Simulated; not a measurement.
# NH3, r2SCAN: a self-consistent calculation at fixed positions

Program: an electronic-structure code (development build), plane waves with its own PAW datasets. The system is an isolated atom, molecule or cluster in a periodic box.

## Input

Lengths are in Å, energies in eV and positions fractional. Keys for the starting density, mixing and convergence are left out.

```yaml
crystal:
  lattice:
    - [10.867685, 0.0, 0.0]
    - [0.0, 9.991864, 0.0]
    - [0.0, 0.0, 10.939572]
  atoms:
    - { symbol: "N", position: [0.478843993, 0.469025453, 0.48934201] }
    - { symbol: H, position: [0.460975712, 0.50897822, 0.571606782] }
    - { symbol: H, position: [0.431226922, 0.530974547, 0.428393218] }
    - { symbol: H, position: [0.568773078, 0.501516266, 0.47128915] }
kpoints:
  mp_grid: { grid: [1, 1, 1], shift: [0.0, 0.0, 0.0] }
magnetization:
  spin_polarized: false
scf:
  occupations: { method: fixed }
  lower_state_search: "off"
hamiltonian:
  pseudopotentials: { kind: paw }
  xc: r2scan
basis:
  ecutwfc: 500
```

## Result

- Free energy: -433.5851 eV per cell, -108.3963 eV per atom (its zero depends on the PAW datasets)
- Valence electrons: 8
- k-points at the start of the run: 1
- Spin: not polarised

Electrons near each atom are the smooth valence density's integral over a sphere (radii in Å: N 1.02, H 0.66). The spheres may overlap, only waves up to 11 Å⁻¹ are summed, and the values aren't ionic charges.

| Atom | Electrons |
|---|---|
| N 1 | 5.40 |
| H 2 | 0.99 |
| H 3 | 0.92 |
| H 4 | 0.91 |

Long-wave Fourier components of the smooth valence density, as its integral over the cell times exp(-iG·r), in electrons:

| h k l | d, Å | Re | Im |
|---|---|---|---|
| 0 0 1 | 10.940 | -7.56 | -0.51 |
| 1 0 0 | 10.868 | -7.52 | -0.91 |
| 0 1 0 | 9.992 | -7.51 | -0.88 |
| 1 0 1 | 7.710 | 7.06 | 1.29 |
| 1 0 -1 | 7.710 | 7.17 | 0.38 |
| 0 1 1 | 7.378 | 7.07 | 1.33 |
| 0 1 -1 | 7.378 | 7.14 | 0.38 |
| 1 1 0 | 7.356 | 6.98 | 1.69 |
| 1 -1 0 | 7.356 | 7.15 | 0.00 |
| 1 1 1 | 6.104 | -6.52 | -2.03 |
| 1 1 -1 | 6.104 | -6.69 | -1.17 |
| 1 -1 1 | 6.104 | -6.76 | -0.37 |
| 1 -1 -1 | 6.104 | -6.79 | 0.46 |
| 0 0 2 | 5.470 | 6.41 | 0.91 |

This state isn't known to be the ground state.
